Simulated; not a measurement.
# Pd2, PBE: a self-consistent calculation at fixed positions

Program: an electronic-structure code (development build), plane waves with its own PAW datasets. The cell is a crystal's, with a point defect. It was generated, and needn't be a real material.

## Input

Lengths are in Å, energies in eV and positions fractional. Keys for the starting density, mixing and convergence are left out.

```yaml
crystal:
  lattice:
    - [0.04182, 3.902778, 0.042493]
    - [3.93823, 0.04182, 0.02576]
    - [1.958913, 1.920977, -4.720713]
  atoms:
    - { symbol: Pd, position: [0.7754, 0.195305, 0.509136] }
    - { symbol: Pd, position: [0.251327, 0.765324, 0.458593] }
kpoints:
  mp_grid: { grid: [5, 5, 4], shift: [0.5, 0.5, 0.0] }
magnetization:
  spin_polarized: false
scf:
  occupations: { method: fermi_dirac }
  lower_state_search: "off"
hamiltonian:
  pseudopotentials: { kind: paw }
  xc: pbe
basis:
  ecutwfc: 420
```

## Result

- Free energy: -13942.5716 eV per cell, -6971.2858 eV per atom (its zero depends on the PAW datasets)
- Energy extrapolated to zero smearing: -13942.4781 eV per cell
- Valence electrons: 36
- k-points at the start of the run: 51
- Spin: not polarised

Electrons near each atom are the smooth valence density's integral over a sphere (radii in Å: Pd 1.40). The spheres may overlap, only waves up to 11 Å⁻¹ are summed, and the values aren't ionic charges.

| Atom | Electrons |
|---|---|
| Pd 1 | 16.97 |
| Pd 2 | 16.97 |

Long-wave Fourier components of the smooth valence density, as its integral over the cell times exp(-iG·r), in electrons:

| h k l | d, Å | Re | Im |
|---|---|---|---|
| 0 0 1 | 4.754 | -29.3 | -2.98 |
| 0 1 0 | 3.654 | 5.76 | 0.72 |
| 1 0 0 | 3.637 | 2.06 | -0.17 |
| 0 1 1 | 3.621 | -1.64 | -0.38 |
| 1 0 1 | 3.582 | -6.10 | -0.11 |
| 1 1 1 | 2.801 | -21.7 | -3.09 |
| 1 -1 0 | 2.743 | -20.2 | 4.26 |
| 1 0 -1 | 2.486 | 1.55 | -0.29 |
| 0 1 -1 | 2.484 | -7.24 | -0.16 |
| 0 1 2 | 2.454 | -1.74 | -0.59 |
| 1 1 0 | 2.439 | 19.0 | 0.76 |
| 1 0 2 | 2.434 | 7.29 | 0.87 |
| 1 1 2 | 2.388 | 18.0 | 4.44 |
| 1 -1 -1 | 2.382 | 17.7 | -5.65 |

This state isn't known to be the ground state.
